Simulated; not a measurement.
# In, PBE: a self-consistent calculation at fixed positions

Program: an electronic-structure code (development build), plane waves with its own PAW datasets. The system is an isolated atom, molecule or cluster in a periodic box.

## Input

Lengths are in Å, energies in eV and positions fractional. Keys for the starting density, mixing and convergence are left out.

```yaml
crystal:
  lattice:
    - [9.263019, 0.0, 0.0]
    - [0.0, 7.458048, 0.0]
    - [0.0, 0.0, 8.250969]
  atoms:
    - { symbol: In, position: [0.800599, 0.404682, 0.422697] }
kpoints:
  mp_grid: { grid: [1, 1, 1], shift: [0.0, 0.0, 0.0] }
magnetization:
  spin_polarized: false
scf:
  occupations: { method: fermi_dirac }
  lower_state_search: "off"
hamiltonian:
  pseudopotentials: { kind: paw }
  xc: pbe
basis:
  ecutwfc: 420
```

## Result

- Free energy: -5595.5253 eV per cell, -5595.5253 eV per atom (its zero depends on the PAW datasets)
- Energy extrapolated to zero smearing: -5595.3934 eV per cell
- Valence electrons: 13
- k-points at the start of the run: 1
- Spin: not polarised

Electrons near each atom are the smooth valence density's integral over a sphere (radii in Å: In 1.40). The spheres may overlap, only waves up to 11 Å⁻¹ are summed, and the values aren't ionic charges.

| Atom | Electrons |
|---|---|
| In 1 | 11.24 |

Long-wave Fourier components of the smooth valence density, as its integral over the cell times exp(-iG·r), in electrons:

| h k l | d, Å | Re | Im |
|---|---|---|---|
| 1 0 0 | 9.263 | 3.75 | 11.4 |
| 0 0 1 | 8.251 | -10.5 | -5.52 |
| 0 1 0 | 7.458 | -9.62 | -6.57 |
| 1 0 1 | 6.161 | 1.84 | -10.9 |
| 1 0 -1 | 6.161 | -7.94 | -7.66 |
| 1 1 0 | 5.809 | 3.02 | -10.5 |
| 1 -1 0 | 5.809 | -8.64 | -6.62 |
| 0 1 1 | 5.533 | 5.02 | 9.49 |
| 0 1 -1 | 5.533 | 10.7 | 1.21 |
| 1 1 1 | 4.750 | -7.00 | 7.26 |
| 1 1 -1 | 4.750 | 2.05 | 9.87 |
| 1 -1 1 | 4.750 | 4.21 | 9.16 |
| 1 -1 -1 | 4.750 | 9.95 | 1.69 |
| 2 0 0 | 4.631 | -7.94 | 5.86 |

This state isn't known to be the ground state.
